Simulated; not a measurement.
# Fe2Li2As2, r2SCAN: a self-consistent calculation at fixed positions

Program: an electronic-structure code (development build), plane waves with its own PAW datasets. The cell is disordered. It was generated, and needn't be a real material.

## Input

Lengths are in Å, energies in eV and positions fractional. Keys for the starting density, mixing and convergence are left out.

```yaml
crystal:
  lattice:
    - [5.094775, -1.413632, -0.930692]
    - [-0.066056, 3.579758, 0.36155]
    - [-0.296417, -0.447108, 5.044895]
  atoms:
    - { symbol: Fe, position: [0.741454, 0.847531, 0.132571] }
    - { symbol: Fe, position: [0.08635, 0.501232, 0.093361] }
    - { symbol: Li, position: [0.829961, 0.296989, 0.547666] }
    - { symbol: Li, position: [0.204373, 0.052441, 0.787729] }
    - { symbol: As, position: [0.350005, 0.11845, 0.353762] }
    - { symbol: As, position: [0.48491, 0.675696, 0.6645] }
kpoints:
  mp_grid: { grid: [4, 5, 4], shift: [0.5, 0.0, 0.0] }
magnetization:
  spin_polarized: false
scf:
  occupations: { method: fermi_dirac, width: 0.0219 }
  lower_state_search: "off"
hamiltonian:
  pseudopotentials: { kind: paw }
  xc: r2scan
basis:
  ecutwfc: 500
```

## Result

- Free energy: -19106.3714 eV per cell, -3184.3952 eV per atom (its zero depends on the PAW datasets)
- Energy extrapolated to zero smearing: -19106.3663 eV per cell
- Valence electrons: 68
- k-points at the start of the run: 40
- Spin: not polarised

Electrons near each atom are the smooth valence density's integral over a sphere (radii in Å: Fe 1.40, Li 1.40, As 1.40). The spheres may overlap, only waves up to 11 Å⁻¹ are summed, and the values aren't ionic charges.

| Atom | Electrons |
|---|---|
| Fe 1 | 15.34 |
| Fe 2 | 15.57 |
| Li 3 | 2.90 |
| Li 4 | 3.08 |
| As 5 | 14.37 |
| As 6 | 14.26 |

Long-wave Fourier components of the smooth valence density, as its integral over the cell times exp(-iG·r), in electrons:

| h k l | d, Å | Re | Im |
|---|---|---|---|
| 1 0 0 | 5.012 | -7.03 | -4.90 |
| 0 0 1 | 4.960 | 5.24 | -14.3 |
| 1 0 -1 | 3.967 | 17.4 | 16.5 |
| 0 1 0 | 3.432 | -0.83 | 9.89 |
| 1 -1 0 | 3.337 | 3.37 | 11.8 |
| 1 0 1 | 3.205 | 17.2 | -1.98 |
| 1 -1 -1 | 2.893 | 3.37 | 8.43 |
| 0 1 -1 | 2.892 | -1.22 | 13.9 |
| 0 1 1 | 2.757 | -10.8 | 0.75 |
| 1 -1 1 | 2.660 | -8.08 | 10.9 |
| 2 0 0 | 2.506 | -1.85 | 0.43 |
| 1 1 0 | 2.503 | -20.1 | -1.25 |
| 0 0 2 | 2.480 | -3.63 | -18.7 |
| 2 0 -1 | 2.454 | -4.85 | -27.9 |

This state isn't known to be the ground state.
